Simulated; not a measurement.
# Cu2O2, PBEsol: a self-consistent calculation at fixed positions

Program: an electronic-structure code (development build), plane waves with its own PAW datasets. The cell is strained, with displaced atoms. It was generated, and needn't be a real material.

## Input

Lengths are in Å, energies in eV and positions fractional. Keys for the starting density, mixing and convergence are left out.

```yaml
crystal:
  lattice:
    - [2.321862, 1.69056, 0.00256]
    - [2.338777, -1.713729, 0.013178]
    - [0.849662, 0.011373, -5.033084]
  atoms:
    - { symbol: Cu, position: [0.486001, 0.054608, 0.906995] }
    - { symbol: Cu, position: [0.982195, 0.508769, 0.483028] }
    - { symbol: O, position: [0.490446, 0.517024, 0.739258] }
    - { symbol: O, position: [0.581245, 0.394818, 0.262605] }
kpoints:
  mp_grid: { grid: [7, 6, 4], shift: [0.0, 0.0, 0.5] }
magnetization:
  spin_polarized: false
scf:
  occupations: { method: fermi_dirac }
  lower_state_search: "off"
hamiltonian:
  pseudopotentials: { kind: paw }
  xc: pbesol
basis:
  ecutwfc: 420
```

## Result

- Free energy: -14293.7948 eV per cell, -3573.4487 eV per atom (its zero depends on the PAW datasets)
- Energy extrapolated to zero smearing: -14293.7611 eV per cell
- Valence electrons: 50
- k-points at the start of the run: 84
- Spin: not polarised

Electrons near each atom are the smooth valence density's integral over a sphere (radii in Å: Cu 1.40, O 0.95). The spheres may overlap, only waves up to 11 Å⁻¹ are summed, and the values aren't ionic charges.

| Atom | Electrons |
|---|---|
| Cu 1 | 20.21 |
| Cu 2 | 19.55 |
| O 3 | 6.08 |
| O 4 | 5.59 |

Long-wave Fourier components of the smooth valence density, as its integral over the cell times exp(-iG·r), in electrons:

| h k l | d, Å | Re | Im |
|---|---|---|---|
| 0 0 1 | 5.036 | -3.51 | 7.50 |
| 0 1 0 | 2.750 | -8.11 | -6.05 |
| 1 0 0 | 2.722 | -7.72 | 2.12 |
| 0 0 2 | 2.518 | 10.4 | 15.1 |
| 0 1 1 | 2.514 | 23.8 | 3.18 |
| 1 0 1 | 2.503 | -20.5 | -11.7 |
| 0 1 -1 | 2.325 | 23.0 | -11.3 |
| 1 1 0 | 2.299 | -17.6 | 2.82 |
| 1 0 -1 | 2.299 | -25.0 | 6.27 |
| 1 1 1 | 2.234 | 0.68 | -1.91 |
| 1 1 -1 | 1.973 | 2.74 | 7.75 |
| 1 0 2 | 1.950 | 12.3 | -8.26 |
| 0 1 2 | 1.949 | 1.94 | 7.89 |
| 1 1 2 | 1.855 | -22.2 | -11.5 |

This state isn't known to be the ground state.
